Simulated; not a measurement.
# Pb2F6Cs2, r2SCAN: a self-consistent calculation at fixed positions

Program: an electronic-structure code (development build), plane waves with its own PAW datasets. The cell is a crystal's, with a point defect. It was generated, and needn't be a real material. It carries a charge of +2 e.

## Input

Lengths are in Å, energies in eV and positions fractional. Keys for the starting density, mixing and convergence are left out.

```yaml
crystal:
  lattice:
    - [9.694907, 0.003385, -0.058243]
    - [0.001693, 4.990516, 0.067836]
    - [-0.029122, 0.067836, 5.077935]
  atoms:
    - { symbol: Pb, position: [0.000959, 0.028111, 0.014225] }
    - { symbol: F, position: [0.498973, 0.015399, 0.992277] }
    - { symbol: F, position: [0.251832, 0.982331, 0.981996] }
    - { symbol: Pb, position: [0.74401, 0.986648, 0.008682] }
    - { symbol: F, position: [0.996994, 0.497995, 0.9962] }
    - { symbol: F, position: [0.498326, 0.527152, 0.011608] }
    - { symbol: F, position: [0.00402, 0.989322, 0.529768] }
    - { symbol: F, position: [0.49286, 0.99895, 0.508204] }
    - { symbol: Cs, position: [0.249408, 0.48805, 0.484658] }
    - { symbol: Cs, position: [0.751322, 0.510905, 0.501971] }
kpoints:
  mp_grid: { grid: [2, 4, 4], shift: [0.5, 0.0, 0.0] }
magnetization:
  spin_polarized: false
scf:
  occupations: { method: fermi_dirac }
  lower_state_search: "off"
hamiltonian:
  pseudopotentials: { kind: paw }
  xc: r2scan
total_charge: 2
basis:
  ecutwfc: 500
```

## Result

- Free energy: -40074.6231 eV per cell, -4007.4623 eV per atom (its zero depends on the PAW datasets)
- Energy extrapolated to zero smearing: -40074.4659 eV per cell
- Valence electrons: 86
- k-points at the start of the run: 16
- Spin: not polarised

Electrons near each atom are the smooth valence density's integral over a sphere (radii in Å: Pb 1.40, F 0.96, Cs 1.40). The spheres may overlap, only waves up to 11 Å⁻¹ are summed, and the values aren't ionic charges.

| Atom | Electrons |
|---|---|
| Pb 1 | 11.79 |
| F 2 | 6.39 |
| F 3 | 6.47 |
| Pb 4 | 11.78 |
| F 5 | 6.62 |
| F 6 | 6.40 |
| F 7 | 6.61 |
| F 8 | 6.40 |
| Cs 9 | 6.61 |
| Cs 10 | 6.61 |

Long-wave Fourier components of the smooth valence density, as the integral over the cell of the density times exp(-iG·r), in electrons:

| h k l | d, Å | Re | Im |
|---|---|---|---|
| 1 0 0 | 9.694 | 5.38 | 4.88 |
| 0 0 1 | 5.076 | 22.4 | 0.27 |
| 0 1 0 | 4.989 | 22.2 | 0.64 |
| 2 0 0 | 4.847 | 14.8 | 0.20 |
| 1 0 -1 | 4.519 | 2.58 | 3.89 |
| 1 0 1 | 4.476 | 4.01 | 4.45 |
| 1 1 0 | 4.438 | 2.09 | 1.20 |
| 1 -1 0 | 4.434 | 3.83 | 5.02 |
| 0 1 1 | 3.607 | 13.2 | 1.57 |
| 2 0 -1 | 3.526 | 7.91 | -1.04 |
| 0 1 -1 | 3.511 | 13.0 | -1.88 |
| 2 0 1 | 3.485 | 7.77 | 0.50 |
| 2 1 0 | 3.478 | 7.66 | -2.53 |
| 2 -1 0 | 3.475 | 7.53 | 1.53 |

This state isn't known to be the ground state.
